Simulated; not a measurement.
# Si2Rh4Ce2, PBE: a self-consistent calculation at fixed positions

Program: an electronic-structure code (development build), plane waves with its own PAW datasets. The cell is strained, with displaced atoms. It was generated, and needn't be a real material.

## Input

Lengths are in Å, energies in eV and positions fractional. Keys for the starting density, mixing and convergence are left out.

```yaml
crystal:
  lattice:
    - [4.013497, 0.000464, 0.018427]
    - [2.00573, -8.826572, 0.030687]
    - [-0.018547, 0.009852, -4.089753]
  atoms:
    - { symbol: Si, position: [0.325396, 0.351958, 0.750608] }
    - { symbol: Si, position: [0.650459, 0.647072, 0.239209] }
    - { symbol: Rh, position: [0.750052, 0.484866, 0.737088] }
    - { symbol: Rh, position: [0.308225, 0.481277, 0.226244] }
    - { symbol: Ce, position: [0.037533, 0.794148, 0.754901] }
    - { symbol: Ce, position: [0.909098, 0.190286, 0.231853] }
    - { symbol: Rh, position: [0.447024, 0.106819, 0.756143] }
    - { symbol: Rh, position: [0.512717, 0.915392, 0.279643] }
kpoints:
  mp_grid: { grid: [5, 2, 5], shift: [0.5, 0.0, 0.0] }
magnetization:
  spin_polarized: false
scf:
  occupations: { method: fermi_dirac, width: 0.0278 }
  lower_state_search: "off"
hamiltonian:
  pseudopotentials: { kind: paw }
  xc: pbe
basis:
  ecutwfc: 420
```

## Result

- Free energy: -40041.1623 eV per cell, -5005.1453 eV per atom (its zero depends on the PAW datasets)
- Energy extrapolated to zero smearing: -40041.1462 eV per cell
- Valence electrons: 100
- k-points at the start of the run: 26
- Spin: not polarised

Electrons near each atom are the smooth valence density's integral over a sphere (radii in Å: Si 1.40, Rh 1.40, Ce 1.40). The spheres may overlap, only waves up to 11 Å⁻¹ are summed, and the values aren't ionic charges.

| Atom | Electrons |
|---|---|
| Si 1 | 4.43 |
| Si 2 | 3.84 |
| Rh 3 | 16.57 |
| Rh 4 | 16.62 |
| Ce 5 | 9.32 |
| Ce 6 | 9.38 |
| Rh 7 | 16.57 |
| Rh 8 | 16.40 |

Long-wave Fourier components of the smooth valence density, as its integral over the cell times exp(-iG·r), in electrons:

| h k l | d, Å | Re | Im |
|---|---|---|---|
| 0 1 0 | 8.827 | -2.91 | -4.95 |
| 0 2 0 | 4.413 | 23.2 | 3.23 |
| 0 0 1 | 4.090 | 0.13 | 0.37 |
| 1 0 0 | 3.914 | -19.7 | -0.44 |
| 1 1 0 | 3.913 | -12.2 | 0.12 |
| 0 1 -1 | 3.717 | -7.11 | -0.50 |
| 0 1 1 | 3.704 | 2.65 | -3.48 |
| 1 -1 0 | 3.316 | -9.41 | -4.30 |
| 1 2 0 | 3.315 | -18.7 | -1.14 |
| 0 2 -1 | 3.007 | -13.3 | 0.81 |
| 0 2 1 | 2.993 | 11.9 | -5.40 |
| 0 3 0 | 2.942 | -30.2 | -6.59 |
| 1 1 -1 | 2.842 | -2.43 | 6.66 |
| 1 0 -1 | 2.839 | 12.2 | -6.93 |

This state isn't known to be the ground state.
